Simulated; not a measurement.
# Ca2Mn4O8, r2SCAN: a self-consistent calculation at fixed positions

Program: an electronic-structure code (development build), plane waves with its own PAW datasets. The cell is a known structure type with other elements put in, at an estimated volume. It was generated, and needn't be a real material.

## Input

Lengths are in Å, energies in eV and positions fractional. Keys for the starting density, mixing and convergence are left out.

```yaml
crystal:
  lattice:
    - [0.0, 4.37033124, 4.37033124]
    - [4.37033124, 0.0, 4.37033124]
    - [4.37033124, 4.37033124, 0.0]
  atoms:
    - { symbol: Ca, position: [0.0, 0.0, 0.0] }
    - { symbol: Ca, position: [0.25, 0.25, 0.25] }
    - { symbol: Mn, position: [0.625, 0.625, 0.625] }
    - { symbol: Mn, position: [0.125, 0.625, 0.625] }
    - { symbol: Mn, position: [0.625, 0.625, 0.125] }
    - { symbol: Mn, position: [0.625, 0.125, 0.625] }
    - { symbol: O, position: [0.3876, 0.3876, 0.3876] }
    - { symbol: O, position: [0.4128, 0.8624, 0.8624] }
    - { symbol: O, position: [0.3876, 0.3876, 0.8372] }
    - { symbol: O, position: [0.8624, 0.4128, 0.8624] }
    - { symbol: O, position: [0.8372, 0.3876, 0.3876] }
    - { symbol: O, position: [0.8624, 0.8624, 0.8624] }
    - { symbol: O, position: [0.3876, 0.8372, 0.3876] }
    - { symbol: O, position: [0.8624, 0.8624, 0.4128] }
kpoints:
  mp_grid: { grid: [4, 4, 4], shift: [0.0, 0.0, 0.0] }
magnetization:
  spin_polarized: false
scf:
  occupations: { method: fermi_dirac }
  lower_state_search: "off"
hamiltonian:
  pseudopotentials: { kind: paw }
  xc: r2scan
basis:
  ecutwfc: 500
```

## Result

- Free energy: -23810.0319 eV per cell, -1700.7166 eV per atom (its zero depends on the PAW datasets)
- Energy extrapolated to zero smearing: -23809.5804 eV per cell
- Valence electrons: 128
- k-points at the start of the run: 8
- Spin: not polarised

Electrons near each atom are the smooth valence density's integral over a sphere (radii in Å: Ca 1.40, Mn 1.40, O 0.95). The spheres may overlap, only waves up to 11 Å⁻¹ are summed, and the values aren't ionic charges.

| Atom | Electrons |
|---|---|
| Ca 1 | 9.07 |
| Ca 2 | 9.07 |
| Mn 3 | 14.61 |
| Mn 4 | 14.61 |
| Mn 5 | 14.61 |
| Mn 6 | 14.61 |
| O 7 | 5.69 |
| O 8 | 5.69 |
| O 9 | 5.69 |
| O 10 | 5.69 |
| O 11 | 5.69 |
| O 12 | 5.69 |
| O 13 | 5.69 |
| O 14 | 5.69 |

Long-wave Fourier components of the smooth valence density, as the integral over the cell of the density times exp(-iG·r), in electrons:

| h k l | d, Å | Re | Im |
|---|---|---|---|
| 0 0 1 | 5.046 | -14.0 | 14.0 |
| 0 1 0 | 5.046 | -14.0 | 14.0 |
| 1 0 0 | 5.046 | -14.0 | 14.0 |
| 1 1 1 | 5.046 | -14.0 | -14.0 |
| 0 1 -1 | 3.090 | 12.6 | 0.00 |
| 1 0 -1 | 3.090 | 12.6 | 0.00 |
| 1 1 2 | 3.090 | 12.6 | 0.00 |
| 1 2 1 | 3.090 | 12.6 | 0.00 |
| 1 -1 0 | 3.090 | 12.6 | 0.00 |
| 2 1 1 | 3.090 | 12.6 | 0.00 |
| 1 1 -1 | 2.635 | 17.6 | -17.6 |
| 1 2 0 | 2.635 | 17.6 | 17.6 |
| 1 2 2 | 2.635 | 17.6 | -17.6 |
| 2 1 0 | 2.635 | 17.6 | 17.6 |

This state isn't known to be the ground state. Spin polarisation was switched off, and a magnetic state may lie much lower.
